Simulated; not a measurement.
# Ga4IrMo2, r2SCAN: a self-consistent calculation at fixed positions

Program: an electronic-structure code (development build), plane waves with its own PAW datasets. The cell is a known structure type with other elements put in, at an estimated volume. It was generated, and needn't be a real material.

## Input

Lengths are in Å, energies in eV and positions fractional. Keys for the starting density, mixing and convergence are left out.

```yaml
crystal:
  lattice:
    - [0.0, 0.0, 5.1837675]
    - [3.25903277, -3.25903277, 2.59188325]
    - [3.25903277, 3.25903277, -2.59188325]
  atoms:
    - { symbol: Ga, position: [0.302, 0.0, 0.604] }
    - { symbol: Ga, position: [0.302, 0.396, 0.0] }
    - { symbol: Ga, position: [0.698, 0.0, 0.396] }
    - { symbol: Ga, position: [0.698, 0.604, 0.0] }
    - { symbol: Ir, position: [0.0, 0.0, 0.0] }
    - { symbol: Mo, position: [0.75, 0.5, 0.5] }
    - { symbol: Mo, position: [0.25, 0.5, 0.5] }
kpoints:
  mp_grid: { grid: [5, 4, 4], shift: [0.5, 0.5, 0.5] }
magnetization:
  spin_polarized: false
scf:
  occupations: { method: fermi_dirac, width: 0.1427 }
  lower_state_search: "off"
hamiltonian:
  pseudopotentials: { kind: paw }
  xc: r2scan
basis:
  ecutwfc: 500
```

## Result

- Free energy: -37043.8999 eV per cell, -5291.9857 eV per atom (its zero depends on the PAW datasets)
- Energy extrapolated to zero smearing: -37043.7416 eV per cell
- Valence electrons: 97
- k-points at the start of the run: 26
- Spin: not polarised

Electrons near each atom are the smooth valence density's integral over a sphere (radii in Å: Ga 1.40, Ir 1.40, Mo 1.40). The spheres may overlap, only waves up to 11 Å⁻¹ are summed, and the values aren't ionic charges.

| Atom | Electrons |
|---|---|
| Ga 1 | 12.37 |
| Ga 2 | 12.37 |
| Ga 3 | 12.37 |
| Ga 4 | 12.37 |
| Ir 5 | 15.73 |
| Mo 6 | 12.88 |
| Mo 7 | 12.88 |

Long-wave Fourier components of the smooth valence density, as its integral over the cell times exp(-iG·r), in electrons:

| h k l | d, Å | Re | Im |
|---|---|---|---|
| 0 0 1 | 4.609 | -3.51 | 0.00 |
| 0 1 0 | 4.609 | -3.51 | 0.00 |
| 1 0 0 | 4.057 | -0.76 | 0.00 |
| 1 1 0 | 4.057 | -0.76 | 0.00 |
| 1 0 -1 | 4.057 | -0.76 | 0.00 |
| 1 1 -1 | 4.057 | -0.76 | 0.00 |
| 0 1 1 | 3.259 | -2.57 | 0.00 |
| 0 1 -1 | 3.259 | -2.57 | 0.00 |
| 2 1 -1 | 2.592 | 28.9 | 0.00 |
| 1 0 1 | 2.541 | 16.7 | 0.00 |
| 1 1 1 | 2.541 | 16.7 | 0.00 |
| 1 -1 0 | 2.541 | 16.7 | 0.00 |
| 1 2 0 | 2.541 | 16.7 | 0.00 |
| 1 -1 -1 | 2.541 | 16.7 | 0.00 |

This state isn't known to be the ground state.
